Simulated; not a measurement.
# Nd2O2Cl2, a composed functional: a self-consistent calculation at fixed positions

Program: an electronic-structure code (development build), plane waves with its own PAW datasets. The cell is strained, with displaced atoms. It was generated, and needn't be a real material.

## Input

Lengths are in Å, energies in eV and positions fractional. Keys for the starting density, mixing and convergence are left out.

```yaml
crystal:
  lattice:
    - [4.047904, -0.000359, -5.3e-05]
    - [-0.000359, 4.045456, 2.0e-05]
    - [-9.0e-05, 3.4e-05, 6.825636]
  atoms:
    - { symbol: Nd, position: [0.101169, 0.510061, 0.197641] }
    - { symbol: Nd, position: [0.368689, 0.989878, 0.806145] }
    - { symbol: O, position: [0.996968, 0.965929, 0.003234] }
    - { symbol: O, position: [0.627377, 0.49428, 0.014759] }
    - { symbol: Cl, position: [0.968519, 0.458053, 0.678951] }
    - { symbol: Cl, position: [0.4485, 0.010959, 0.371097] }
kpoints:
  mp_grid: { grid: [5, 5, 3], shift: [0.0, 0.5, 0.5] }
magnetization:
  spin_polarized: false
scf:
  occupations: { method: fermi_dirac }
  lower_state_search: "off"
hamiltonian:
  pseudopotentials: { kind: paw }
  xc: { exchange: { rpbe: 0.18, b88: 0.82 }, correlation: lyp }
basis:
  ecutwfc: 420
```

## Result

- Free energy: -18011.3557 eV per cell, -3001.8926 eV per atom (its zero depends on the PAW datasets)
- Energy extrapolated to zero smearing: -18010.8431 eV per cell
- Valence electrons: 54
- k-points at the start of the run: 38
- Spin: not polarised

Electrons near each atom are the smooth valence density's integral over a sphere (radii in Å: Nd 1.40, O 0.95, Cl 1.28). The spheres may overlap, only waves up to 11 Å⁻¹ are summed, and the values aren't ionic charges.

| Atom | Electrons |
|---|---|
| Nd 1 | 11.57 |
| Nd 2 | 11.72 |
| O 3 | 5.72 |
| O 4 | 5.61 |
| Cl 5 | 6.33 |
| Cl 6 | 6.33 |

Long-wave Fourier components of the smooth valence density, as its integral over the cell times exp(-iG·r), in electrons:

| h k l | d, Å | Re | Im |
|---|---|---|---|
| 0 0 1 | 6.826 | 12.5 | 0.34 |
| 1 0 0 | 4.048 | 2.81 | -8.53 |
| 0 1 0 | 4.045 | 0.04 | 0.43 |
| 1 0 -1 | 3.482 | 3.07 | 4.68 |
| 1 0 1 | 3.482 | 2.23 | -3.10 |
| 0 1 1 | 3.480 | -0.28 | 10.1 |
| 0 1 -1 | 3.480 | -1.88 | -6.28 |
| 0 0 2 | 3.413 | -4.83 | 0.04 |
| 1 -1 0 | 2.862 | -8.79 | -6.10 |
| 1 1 0 | 2.861 | -7.35 | -5.20 |
| 1 -1 -1 | 2.639 | 1.95 | -3.18 |
| 1 -1 1 | 2.639 | 12.2 | -3.97 |
| 1 1 -1 | 2.639 | -0.21 | -1.22 |
| 1 1 1 | 2.639 | 15.4 | -1.16 |

This state isn't known to be the ground state.
